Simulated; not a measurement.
# H4I6O2K2, r2SCAN: a self-consistent calculation at fixed positions

Program: an electronic-structure code (development build), plane waves with its own PAW datasets. The cell is a known structure type with other elements put in, at an estimated volume, with no exact symmetry. It was generated, and needn't be a real material.

## Input

Lengths are in Å, energies in eV and positions fractional. Keys for the starting density, mixing and convergence are left out.

```yaml
crystal:
  lattice:
    - [4.63066653, 0.00831235, -0.03456239]
    - [0.0180403, 10.189401, -0.09737719]
    - [0.25188782, -0.08323106, 8.50140784]
  atoms:
    - { symbol: H, position: [0.39826, 0.797383, 0.380818] }
    - { symbol: H, position: [0.872001, 0.199388, 0.873792] }
    - { symbol: H, position: [0.348502, 0.651567, 0.335118] }
    - { symbol: H, position: [0.876382, 0.353285, 0.839094] }
    - { symbol: I, position: [0.391208, 0.036026, 0.000778] }
    - { symbol: I, position: [0.897987, 0.975601, 0.499851] }
    - { symbol: O, position: [0.395164, 0.724927, 0.298752] }
    - { symbol: O, position: [0.912048, 0.268113, 0.795295] }
    - { symbol: I, position: [0.918489, 0.443401, 0.407541] }
    - { symbol: I, position: [0.419913, 0.552537, 0.907903] }
    - { symbol: K, position: [0.907641, 0.759933, 0.118034] }
    - { symbol: K, position: [0.381829, 0.232538, 0.619782] }
    - { symbol: I, position: [0.164838, 0.249173, 0.200841] }
    - { symbol: I, position: [0.671242, 0.756162, 0.704844] }
kpoints:
  mp_grid: { grid: [4, 2, 2], shift: [0.5, 0.5, 0.0] }
magnetization:
  spin_polarized: false
scf:
  occupations: { method: fermi_dirac }
  lower_state_search: "off"
hamiltonian:
  pseudopotentials: { kind: paw }
  xc: r2scan
basis:
  ecutwfc: 500
```

## Result

- Free energy: -49461.3386 eV per cell, -3532.9528 eV per atom (its zero depends on the PAW datasets)
- Energy extrapolated to zero smearing: -49461.3385 eV per cell
- Valence electrons: 136
- k-points at the start of the run: 8
- Spin: not polarised

Electrons near each atom are the smooth valence density's integral over a sphere (radii in Å: H 0.66, I 1.40, O 0.95, K 1.40). The spheres may overlap, only waves up to 11 Å⁻¹ are summed, and the values aren't ionic charges.

| Atom | Electrons |
|---|---|
| H 1 | 0.94 |
| H 2 | 0.98 |
| H 3 | 1.44 |
| H 4 | 1.09 |
| I 5 | 15.08 |
| I 6 | 15.05 |
| O 7 | 6.10 |
| O 8 | 6.01 |
| I 9 | 15.08 |
| I 10 | 15.06 |
| K 11 | 7.81 |
| K 12 | 7.82 |
| I 13 | 15.01 |
| I 14 | 14.96 |

Long-wave Fourier components of the smooth valence density, as the integral over the cell of the density times exp(-iG·r), in electrons:

| h k l | d, Å | Re | Im |
|---|---|---|---|
| 0 1 0 | 10.188 | 1.33 | -1.55 |
| 0 0 1 | 8.502 | 0.32 | 0.11 |
| 0 1 -1 | 6.591 | 10.1 | -0.75 |
| 0 1 1 | 6.466 | -11.3 | 0.95 |
| 0 2 0 | 5.094 | -6.38 | -1.56 |
| 1 0 0 | 4.630 | 1.75 | -1.42 |
| 0 2 -1 | 4.407 | -6.83 | -21.2 |
| 0 2 1 | 4.333 | 5.43 | -21.0 |
| 0 0 2 | 4.251 | 6.27 | 4.68 |
| 1 1 0 | 4.221 | -20.7 | -16.3 |
| 1 -1 0 | 4.208 | 21.3 | 16.3 |
| 1 0 1 | 4.104 | -39.7 | -44.3 |
| 1 0 -1 | 4.029 | -7.78 | -2.75 |
| 0 1 -2 | 3.950 | 16.4 | 22.7 |

This state isn't known to be the ground state.
